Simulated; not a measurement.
# PbCsBr3, PBE: a self-consistent calculation at fixed positions

Program: an electronic-structure code (development build), plane waves with its own PAW datasets. The cell is strained, with displaced atoms. It was generated, and needn't be a real material.

## Input

Lengths are in Å, energies in eV and positions fractional. Keys for the starting density, mixing and convergence are left out.

```yaml
crystal:
  lattice:
    - [5.722357, 0.002796, 0.001164]
    - [0.002796, 5.726804, -0.004708]
    - [0.001164, -0.004708, 5.727647]
  atoms:
    - { symbol: Pb, position: [0.528373, 0.440312, 0.526049] }
    - { symbol: Cs, position: [0.943108, 0.041463, 0.93685] }
    - { symbol: Br, position: [0.987914, 0.499385, 0.495183] }
    - { symbol: Br, position: [0.45263, 0.935539, 0.455287] }
    - { symbol: Br, position: [0.543483, 0.512729, 0.958496] }
kpoints:
  mp_grid: { grid: [3, 3, 3], shift: [0.5, 0.5, 0.5] }
magnetization:
  spin_polarized: false
scf:
  occupations: { method: fermi_dirac }
  lower_state_search: "off"
hamiltonian:
  pseudopotentials: { kind: paw }
  xc: pbe
basis:
  ecutwfc: 420
```

## Result

- Free energy: -25932.2931 eV per cell, -5186.4586 eV per atom (its zero depends on the PAW datasets)
- Energy extrapolated to zero smearing: -25932.2931 eV per cell
- Valence electrons: 44
- k-points at the start of the run: 14
- Spin: not polarised

Electrons near each atom are the smooth valence density's integral over a sphere (radii in Å: Pb 1.40, Cs 1.40, Br 1.40). The spheres may overlap, only waves up to 11 Å⁻¹ are summed, and the values aren't ionic charges.

| Atom | Electrons |
|---|---|
| Pb 1 | 12.03 |
| Cs 2 | 6.68 |
| Br 3 | 6.14 |
| Br 4 | 6.10 |
| Br 5 | 6.18 |

Long-wave Fourier components of the smooth valence density, as its integral over the cell times exp(-iG·r), in electrons:

| h k l | d, Å | Re | Im |
|---|---|---|---|
| 0 0 1 | 5.728 | -10.9 | 3.99 |
| 0 1 0 | 5.727 | -10.4 | -3.15 |
| 1 0 0 | 5.722 | -10.4 | 4.51 |
| 0 1 -1 | 4.053 | 7.81 | 2.82 |
| 1 1 0 | 4.050 | 10.4 | -2.37 |
| 1 0 1 | 4.049 | 7.34 | 2.07 |
| 1 0 -1 | 4.047 | 10.5 | 1.77 |
| 0 1 1 | 4.046 | 10.6 | -0.76 |
| 1 -1 0 | 4.046 | 7.47 | -2.97 |
| 1 1 -1 | 3.308 | 5.03 | -4.34 |
| 1 -1 1 | 3.307 | 5.81 | 9.57 |
| 1 1 1 | 3.305 | 3.70 | 4.31 |
| 1 -1 -1 | 3.302 | 5.50 | 1.27 |
| 0 0 2 | 2.864 | 15.8 | 2.59 |

This state isn't known to be the ground state.
